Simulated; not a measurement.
# B2Ag, revPBE: a self-consistent calculation at fixed positions

Program: an electronic-structure code (development build), plane waves with its own PAW datasets. The cell matches entry 1509214 of the Crystallography Open Database, at 1.003 times its volume per atom.

## Input

Lengths are in Å, energies in eV and positions fractional. Keys for the starting density, mixing and convergence are left out.

```yaml
crystal:
  lattice:
    - [3.00313651, 0.0, 0.0]
    - [-1.50156826, 2.60079631, 0.0]
    - [0.0, 0.0, 3.24338744]
  atoms:
    - { symbol: B, position: [0.3333, 0.6667, 0.5] }
    - { symbol: B, position: [0.6666, 0.3333, 0.5] }
    - { symbol: Ag, position: [0.0, 0.0, 0.0] }
kpoints:
  mp_grid: { grid: [7, 7, 6], shift: [0.0, 0.0, 0.5] }
magnetization:
  spin_polarized: false
scf:
  occupations: { method: cold, width: 0.0319 }
  lower_state_search: "off"
hamiltonian:
  pseudopotentials: { kind: paw }
  xc: revpbe
basis:
  ecutwfc: 420
```

## Result

- Free energy: -7906.7035 eV per cell, -2635.5678 eV per atom (its zero depends on the PAW datasets)
- Energy extrapolated to zero smearing: -7906.7035 eV per cell
- Valence electrons: 25
- k-points at the start of the run: 48
- Spin: not polarised

Electrons near each atom are the smooth valence density's integral over a sphere (radii in Å: B 1.15, Ag 1.40). The spheres may overlap, only waves up to 11 Å⁻¹ are summed, and the values aren't ionic charges.

| Atom | Electrons |
|---|---|
| B 1 | 3.46 |
| B 2 | 3.46 |
| Ag 3 | 18.63 |

Long-wave Fourier components of the smooth valence density, as its integral over the cell times exp(-iG·r), in electrons:

| h k l | d, Å | Re | Im |
|---|---|---|---|
| 0 0 1 | 3.243 | 10.0 | 0.00 |
| 0 1 0 | 2.601 | 10.1 | 0.00 |
| 1 0 0 | 2.601 | 10.1 | 0.00 |
| 1 -1 0 | 2.601 | 10.1 | 0.00 |
| 0 1 1 | 2.029 | 9.11 | 0.00 |
| 0 1 -1 | 2.029 | 9.11 | 0.00 |
| 1 0 1 | 2.029 | 9.11 | 0.00 |
| 1 0 -1 | 2.029 | 9.11 | 0.00 |
| 1 -1 1 | 2.029 | 9.11 | 0.00 |
| 1 -1 -1 | 2.029 | 9.11 | 0.00 |
| 0 0 2 | 1.622 | 6.48 | 0.00 |
| 1 1 0 | 1.502 | 5.02 | 0.00 |
| 1 -2 0 | 1.502 | 5.02 | 0.00 |
| 2 -1 0 | 1.502 | 5.03 | 0.00 |

This state isn't known to be the ground state.
